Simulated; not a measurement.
# SeTh, LC-ωPBE: a self-consistent calculation at fixed positions

Program: an electronic-structure code (development build), plane waves with its own PAW datasets. The cell is a known structure type with other elements put in, at an estimated volume. It was generated, and needn't be a real material.

## Input

Lengths are in Å, energies in eV and positions fractional. Keys for the starting density, mixing and convergence are left out.

```yaml
crystal:
  lattice:
    - [0.0, 2.963874, 2.963874]
    - [2.963874, 0.0, 2.963874]
    - [2.963874, 2.963874, 0.0]
  atoms:
    - { symbol: Se, position: [0.0, 0.0, 0.0] }
    - { symbol: Th, position: [0.5, 0.5, 0.5] }
kpoints:
  mp_grid: { grid: [3, 3, 3], shift: [0, 0, 0] }
magnetization:
  spin_polarized: false
scf:
  occupations: { method: gaussian, width: 0.1909 }
hamiltonian:
  pseudopotentials: { kind: paw }
  xc: lc_wpbe
basis:
  ecutwfc: 420
```

## Result

The hybrid ran on the mesh above. Its free energy and density were then corrected to a 5×5×5 mesh, by adding the change that a PBE run showed between the two meshes.

- Free energy: -18693.4899 eV per cell, -9346.7450 eV per atom (its zero depends on the PAW datasets)
- Valence electrons: 28
- k-points at the start of the run: 4
- Spin: not polarised

Electrons near each atom are the smooth valence density's integral over a sphere (radii in Å: Se 1.40, Th 1.40). The spheres may overlap, only waves up to 11 Å⁻¹ are summed, and the values aren't ionic charges.

| Atom | Electrons |
|---|---|
| Se 1 | 15.37 |
| Th 2 | 8.41 |

Long-wave Fourier components of the smooth valence density, as its integral over the cell times exp(-iG·r), in electrons:

| h k l | d, Å | Re | Im |
|---|---|---|---|
| 0 0 1 | 3.422 | 7.03 | 0.00 |
| 0 1 0 | 3.422 | 7.03 | 0.00 |
| 1 0 0 | 3.422 | 7.03 | 0.00 |
| 1 1 1 | 3.422 | 7.03 | 0.00 |
| 0 1 1 | 2.964 | 14.3 | 0.00 |
| 1 0 1 | 2.964 | 14.3 | 0.00 |
| 1 1 0 | 2.964 | 14.3 | 0.00 |
| 1 2 1 | 2.096 | 9.49 | 0.00 |
| 2 1 1 | 2.096 | 9.49 | 0.00 |
| 0 1 -1 | 2.096 | 9.49 | 0.00 |
| 1 0 -1 | 2.096 | 9.49 | 0.00 |
| 1 1 2 | 2.096 | 9.49 | 0.00 |
| 1 -1 0 | 2.096 | 9.49 | 0.00 |
| 0 1 2 | 1.787 | 6.36 | 0.00 |

A later search on this cell and these settings reached a state 39 meV per atom lower, so the state above isn't the ground state.
